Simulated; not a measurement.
# O2NiNa, a composed functional: a self-consistent calculation at fixed positions

Program: an electronic-structure code (development build), plane waves with its own PAW datasets. The cell matches entry 4124638 of the Crystallography Open Database, at 1.014 times its volume per atom.

## Input

Lengths are in Å, energies in eV and positions fractional. Keys for the starting density, mixing and convergence are left out.

```yaml
crystal:
  lattice:
    - [0.0, 2.872967, 0.0]
    - [2.677083, -1.436484, 0.0]
    - [-0.710547, 1.436484, -5.25974]
  atoms:
    - { symbol: O, position: [0.278, 0.761, 0.205] }
    - { symbol: O, position: [0.722, 0.239, 0.795] }
    - { symbol: Ni, position: [0.0, 0.0, 0.0], spin: 2.0 }
    - { symbol: Na, position: [0.5, 0.5, 0.5] }
kpoints:
  mp_grid: { grid: [7, 7, 4], shift: [0, 0, 0] }
magnetization:
  spin_polarized: true
scf:
  occupations: { method: fermi_dirac, width: 0.0214 }
hamiltonian:
  pseudopotentials: { kind: paw }
  xc:
    exchange: pbe
    correlation: pbe
    exx: [{ coeff: 0.164, omega: 0.755 }, { coeff: 0.074 }]
basis:
  ecutwfc: 420
```

## Result

- Free energy: -8459.3237 eV per cell, -2114.8309 eV per atom (its zero depends on the PAW datasets)
- Energy extrapolated to zero smearing: -8459.3237 eV per cell
- Valence electrons: 39
- k-points at the start of the run: 99
- Spin: collinear
- Total spin moment of the cell: about 1.0 μB

Electrons near each atom are the smooth valence density's integral over a sphere (radii in Å: O 0.95, Ni 1.38, Na 1.40). The spheres may overlap, only waves up to 11 Å⁻¹ are summed, and the values aren't ionic charges. The spin moments are the program's own, from other spheres that don't overlap.

| Atom | Electrons | Spin moment, μB |
|---|---|---|
| O 1 | 5.66 | 0.06 |
| O 2 | 5.66 | 0.06 |
| Ni 3 | 17.98 | 0.85 |
| Na 4 | 8.63 | 0.00 |

Long-wave Fourier components of the smooth valence density, as its integral over the cell times exp(-iG·r), in electrons:

| h k l | d, Å | Re | Im |
|---|---|---|---|
| 0 0 1 | 5.260 | 11.2 | 0.00 |
| 0 1 0 | 2.653 | 6.84 | 0.00 |
| 0 0 2 | 2.630 | 11.9 | 0.00 |
| 0 1 -1 | 2.507 | 11.0 | 0.00 |
| 1 0 0 | 2.493 | 4.69 | 0.00 |
| 1 -1 1 | 2.493 | 4.69 | 0.00 |
| 1 0 1 | 2.422 | 10.5 | 0.00 |
| 1 -1 0 | 2.422 | 10.5 | 0.00 |
| 0 1 1 | 2.251 | 23.9 | 0.00 |
| 1 0 -1 | 2.115 | 22.3 | 0.00 |
| 1 -1 2 | 2.115 | 22.3 | 0.00 |
| 0 1 -2 | 2.007 | 1.60 | 0.00 |
| 1 0 2 | 1.990 | 2.87 | 0.00 |
| 1 -1 -1 | 1.990 | 2.87 | 0.00 |

This state isn't known to be the ground state.
